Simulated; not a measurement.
# NCu3, a composed functional: a self-consistent calculation at fixed positions

Program: an electronic-structure code (development build), plane waves with its own PAW datasets. The cell matches entry 1536894 of the Crystallography Open Database, at 0.974 times its volume per atom.

## Input

Lengths are in Å, energies in eV and positions fractional. Keys for the starting density, mixing and convergence are left out.

```yaml
crystal:
  lattice:
    - [3.78021617, 0.0, 0.0]
    - [0.0, 3.78021617, 0.0]
    - [0.0, 0.0, 3.78021617]
  atoms:
    - { symbol: "N", position: [0.0, 0.0, 0.0], spin: 0.0 }
    - { symbol: Cu, position: [0.5, 0.0, 0.0], spin: 1.0 }
    - { symbol: Cu, position: [0.0, 0.5, 0.0], spin: 1.0 }
    - { symbol: Cu, position: [0.0, 0.0, 0.5], spin: 1.0 }
kpoints:
  mp_grid: { grid: [3, 3, 3], shift: [0, 0, 0] }
magnetization:
  spin_polarized: true
scf:
  occupations: { method: fermi_dirac }
hamiltonian:
  pseudopotentials: { kind: paw }
  xc:
    exchange: hjs_pbesol
    correlation: pbesol
    exx: { coeff: 0.326, omega: 0.155 }
basis:
  ecutwfc: 420
```

## Result

The hybrid ran on the mesh above. Its free energy and density were then corrected to a 5×5×5 mesh, by adding the change that a PBEsol run showed between the two meshes.

- Free energy: -20183.4413 eV per cell, -5045.8603 eV per atom (its zero depends on the PAW datasets)
- Valence electrons: 62
- k-points at the start of the run: 4
- Spin: collinear, with every site's spin moment under 0.01 μB

Electrons near each atom are the smooth valence density's integral over a sphere (radii in Å: N 1.02, Cu 1.40). The spheres may overlap, only waves up to 11 Å⁻¹ are summed, and the values aren't ionic charges.

| Atom | Electrons |
|---|---|
| N 1 | 5.19 |
| Cu 2 | 19.13 |
| Cu 3 | 19.13 |
| Cu 4 | 19.13 |

Long-wave Fourier components of the smooth valence density, as its integral over the cell times exp(-iG·r), in electrons:

| h k l | d, Å | Re | Im |
|---|---|---|---|
| 0 0 1 | 3.780 | 19.8 | 0.00 |
| 0 1 0 | 3.780 | 19.8 | 0.00 |
| 1 0 0 | 3.780 | 19.8 | 0.00 |
| 0 1 1 | 2.673 | -10.8 | 0.00 |
| 0 1 -1 | 2.673 | -10.8 | 0.00 |
| 1 0 1 | 2.673 | -10.8 | 0.00 |
| 1 0 -1 | 2.673 | -10.8 | 0.00 |
| 1 1 0 | 2.673 | -10.8 | 0.00 |
| 1 -1 0 | 2.673 | -10.8 | 0.00 |
| 1 1 1 | 2.183 | -34.3 | 0.00 |
| 1 1 -1 | 2.183 | -34.3 | 0.00 |
| 1 -1 1 | 2.183 | -34.3 | 0.00 |
| 1 -1 -1 | 2.183 | -34.3 | 0.00 |
| 0 0 2 | 1.890 | 34.7 | 0.00 |

This state isn't known to be the ground state.
